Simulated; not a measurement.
# Ru4La2, a composed functional: a self-consistent calculation at fixed positions

Program: an electronic-structure code (development build), plane waves with its own PAW datasets. The cell is strained, with displaced atoms. It was generated, and needn't be a real material.

## Input

Lengths are in Å, energies in eV and positions fractional. Keys for the starting density, mixing and convergence are left out.

```yaml
crystal:
  lattice:
    - [-0.106609, 4.000878, 3.956361]
    - [3.588507, 0.028252, 3.8215]
    - [3.667457, 3.944968, -0.050698]
  atoms:
    - { symbol: Ru, position: [0.640045, 0.631401, 0.606724], spin: 1.4 }
    - { symbol: Ru, position: [0.107158, 0.650306, 0.681147], spin: 1.4 }
    - { symbol: Ru, position: [0.593412, 0.593797, 0.171404], spin: -1.4 }
    - { symbol: Ru, position: [0.629986, 0.167449, 0.551108], spin: -1.4 }
    - { symbol: La, position: [0.016086, 0.96411, 0.014508], spin: 0.0 }
    - { symbol: La, position: [0.247877, 0.213163, 0.247659], spin: 0.0 }
  symmetry: { detect: false, time_reversal: true }
kpoints:
  mp_grid: { grid: [4, 4, 4], shift: [0, 0, 0] }
magnetization:
  spin_polarized: true
scf:
  occupations: { method: fermi_dirac }
hamiltonian:
  pseudopotentials: { kind: paw }
  xc:
    exchange: pbe
    correlation: pbe
    exx: { coeff: 0.286, omega: 0.255 }
basis:
  ecutwfc: 420
```

## Result

- Free energy: -36032.3569 eV per cell, -6005.3928 eV per atom (its zero depends on the PAW datasets)
- Valence electrons: 86
- Spin: collinear
- Total spin moment of the cell: about -2.1 μB

Electrons near each atom are the smooth valence density's integral over a sphere (radii in Å: Ru 1.40, La 1.40). The spheres may overlap, only waves up to 11 Å⁻¹ are summed, and the values aren't ionic charges. The spin moments are the program's own, from other spheres that don't overlap.

| Atom | Electrons | Spin moment, μB |
|---|---|---|
| Ru 1 | 15.22 | -0.80 |
| Ru 2 | 15.26 | -0.44 |
| Ru 3 | 15.48 | -0.47 |
| Ru 4 | 15.47 | -0.50 |
| La 5 | 8.44 | 0.04 |
| La 6 | 8.38 | 0.05 |

Long-wave Fourier components of the smooth valence density, as its integral over the cell times exp(-iG·r), in electrons:

| h k l | d, Å | Re | Im |
|---|---|---|---|
| 1 0 0 | 4.555 | -10.5 | 10.7 |
| 0 0 1 | 4.472 | -14.4 | 4.90 |
| 1 1 1 | 4.384 | -12.8 | -9.31 |
| 0 1 0 | 4.346 | -12.1 | 10.5 |
| 1 0 1 | 3.958 | 9.09 | -0.54 |
| 1 1 0 | 3.910 | 7.12 | -0.17 |
| 0 1 1 | 3.678 | -5.79 | 0.55 |
| 2 1 1 | 2.812 | 6.69 | 8.26 |
| 0 1 -1 | 2.753 | 9.39 | 3.88 |
| 1 0 -1 | 2.747 | 7.35 | -14.3 |
| 1 -1 0 | 2.703 | 6.68 | -6.61 |
| 1 1 2 | 2.686 | 2.36 | 0.73 |
| 1 2 1 | 2.616 | 3.84 | 1.62 |
| 2 0 1 | 2.397 | 12.0 | 12.5 |

This state isn't known to be the ground state.
